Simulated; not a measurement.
# Tl4Ce2Al2, PBE: a self-consistent calculation at fixed positions

Program: an electronic-structure code (development build), plane waves with its own PAW datasets. The cell is a known structure type with other elements put in, then strained and with its atoms displaced. It was generated, and needn't be a real material.

## Input

Lengths are in Å, energies in eV and positions fractional. Keys for the starting density, mixing and convergence are left out.

```yaml
crystal:
  lattice:
    - [4.546412, 0.010921, -0.017407]
    - [0.010921, 4.495914, 0.024299]
    - [-0.037377, 0.052175, 9.669928]
  atoms:
    - { symbol: Tl, position: [0.25657, 0.262506, 0.830667] }
    - { symbol: Tl, position: [0.728994, 0.781814, 0.173889] }
    - { symbol: Ce, position: [0.717755, 0.75241, 0.749466] }
    - { symbol: Ce, position: [0.270359, 0.256591, 0.24401] }
    - { symbol: Tl, position: [0.713409, 0.300903, 0.492965] }
    - { symbol: Tl, position: [0.313247, 0.773982, 0.490237] }
    - { symbol: Al, position: [0.722599, 0.228521, 0.002995] }
    - { symbol: Al, position: [0.265784, 0.689735, 0.998538] }
kpoints:
  mp_grid: { grid: [4, 4, 2], shift: [0.5, 0.5, 0.0] }
magnetization:
  spin_polarized: false
scf:
  occupations: { method: fermi_dirac, width: 0.1361 }
  lower_state_search: "off"
hamiltonian:
  pseudopotentials: { kind: paw }
  xc: pbe
basis:
  ecutwfc: 420
```

## Result

- Free energy: -60002.6115 eV per cell, -7500.3264 eV per atom (its zero depends on the PAW datasets)
- Energy extrapolated to zero smearing: -60002.1416 eV per cell
- Valence electrons: 82
- k-points at the start of the run: 16
- Spin: not polarised

Electrons near each atom are the smooth valence density's integral over a sphere (radii in Å: Tl 1.40, Ce 1.40, Al 1.40). The spheres may overlap, only waves up to 11 Å⁻¹ are summed, and the values aren't ionic charges.

| Atom | Electrons |
|---|---|
| Tl 1 | 11.54 |
| Tl 2 | 11.53 |
| Ce 3 | 9.37 |
| Ce 4 | 9.40 |
| Tl 5 | 11.40 |
| Tl 6 | 11.41 |
| Al 7 | 2.13 |
| Al 8 | 2.15 |

Long-wave Fourier components of the smooth valence density, as its integral over the cell times exp(-iG·r), in electrons:

| h k l | d, Å | Re | Im |
|---|---|---|---|
| 0 0 1 | 9.669 | -7.23 | -1.47 |
| 0 0 2 | 4.835 | -4.02 | 1.71 |
| 1 0 0 | 4.546 | -10.5 | 0.28 |
| 0 1 0 | 4.496 | -0.98 | 0.11 |
| 1 0 -1 | 4.127 | 2.23 | -1.57 |
| 1 0 1 | 4.102 | 6.66 | -0.51 |
| 0 1 1 | 4.094 | 3.81 | -2.79 |
| 0 1 -1 | 4.060 | -0.56 | 0.79 |
| 1 0 -2 | 3.325 | -14.8 | 0.02 |
| 0 1 2 | 3.310 | 9.94 | -1.83 |
| 1 0 2 | 3.299 | 10.1 | 0.25 |
| 0 1 -2 | 3.275 | -13.5 | 1.65 |
| 0 0 3 | 3.223 | -28.8 | -1.75 |
| 1 1 0 | 3.204 | -9.70 | -2.82 |

This state isn't known to be the ground state.
